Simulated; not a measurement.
# Na2Sb2O6, r2SCAN: a self-consistent calculation at fixed positions

Program: an electronic-structure code (development build), plane waves with its own PAW datasets. The cell is strained, with displaced atoms. It was generated, and needn't be a real material.

## Input

Lengths are in Å, energies in eV and positions fractional. Keys for the starting density, mixing and convergence are left out.

```yaml
crystal:
  lattice:
    - [2.556808, 4.605401, 0.107128]
    - [-2.654516, 4.661813, 0.055005]
    - [0.084787, -2.99529, 5.25567]
  atoms:
    - { symbol: Na, position: [0.652565, 0.605922, 0.915011] }
    - { symbol: Na, position: [0.345593, 0.3754, 0.080858] }
    - { symbol: Sb, position: [0.781457, 0.866212, 0.510064] }
    - { symbol: Sb, position: [0.158975, 0.174302, 0.471047] }
    - { symbol: O, position: [0.797484, 0.082461, 0.278508] }
    - { symbol: O, position: [0.414841, 0.823038, 0.301116] }
    - { symbol: O, position: [0.059089, 0.42196, 0.284939] }
    - { symbol: O, position: [0.172576, 0.929519, 0.663821] }
    - { symbol: O, position: [0.58328, 0.183303, 0.715714] }
    - { symbol: O, position: [0.970072, 0.584389, 0.725184] }
kpoints:
  mp_grid: { grid: [4, 4, 4], shift: [0.5, 0.5, 0.5] }
magnetization:
  spin_polarized: false
scf:
  occupations: { method: fermi_dirac }
  lower_state_search: "off"
hamiltonian:
  pseudopotentials: { kind: paw }
  xc: r2scan
basis:
  ecutwfc: 500
```

## Result

- Free energy: -19386.2025 eV per cell, -1938.6203 eV per atom (its zero depends on the PAW datasets)
- Energy extrapolated to zero smearing: -19386.2025 eV per cell
- Valence electrons: 84
- k-points at the start of the run: 32
- Spin: not polarised

Electrons near each atom are the smooth valence density's integral over a sphere (radii in Å: Na 1.40, Sb 1.40, O 0.95). The spheres may overlap, only waves up to 11 Å⁻¹ are summed, and the values aren't ionic charges.

| Atom | Electrons |
|---|---|
| Na 1 | 8.36 |
| Na 2 | 8.47 |
| Sb 3 | 14.32 |
| Sb 4 | 14.32 |
| O 5 | 5.73 |
| O 6 | 5.95 |
| O 7 | 5.83 |
| O 8 | 5.74 |
| O 9 | 5.96 |
| O 10 | 5.76 |

Long-wave Fourier components of the smooth valence density, as the integral over the cell of the density times exp(-iG·r), in electrons:

| h k l | d, Å | Re | Im |
|---|---|---|---|
| 0 0 1 | 5.306 | -18.9 | -1.68 |
| 1 1 -1 | 4.405 | 10.3 | 0.77 |
| 0 1 0 | 4.404 | 5.81 | -2.55 |
| 1 0 0 | 4.369 | 4.67 | 0.86 |
| 1 1 0 | 4.066 | -14.4 | 0.83 |
| 0 1 -1 | 3.973 | -16.4 | 1.02 |
| 1 0 -1 | 3.859 | -8.48 | 0.64 |
| 1 0 1 | 3.034 | -20.3 | 0.15 |
| 0 1 1 | 3.005 | -27.2 | -1.46 |
| 1 1 -2 | 2.967 | -24.0 | -0.15 |
| 1 2 -1 | 2.682 | 17.5 | 0.79 |
| 1 1 1 | 2.668 | 6.17 | 2.50 |
| 0 0 2 | 2.653 | 1.00 | 1.02 |
| 2 1 -1 | 2.631 | 16.5 | 3.24 |

This state isn't known to be the ground state.
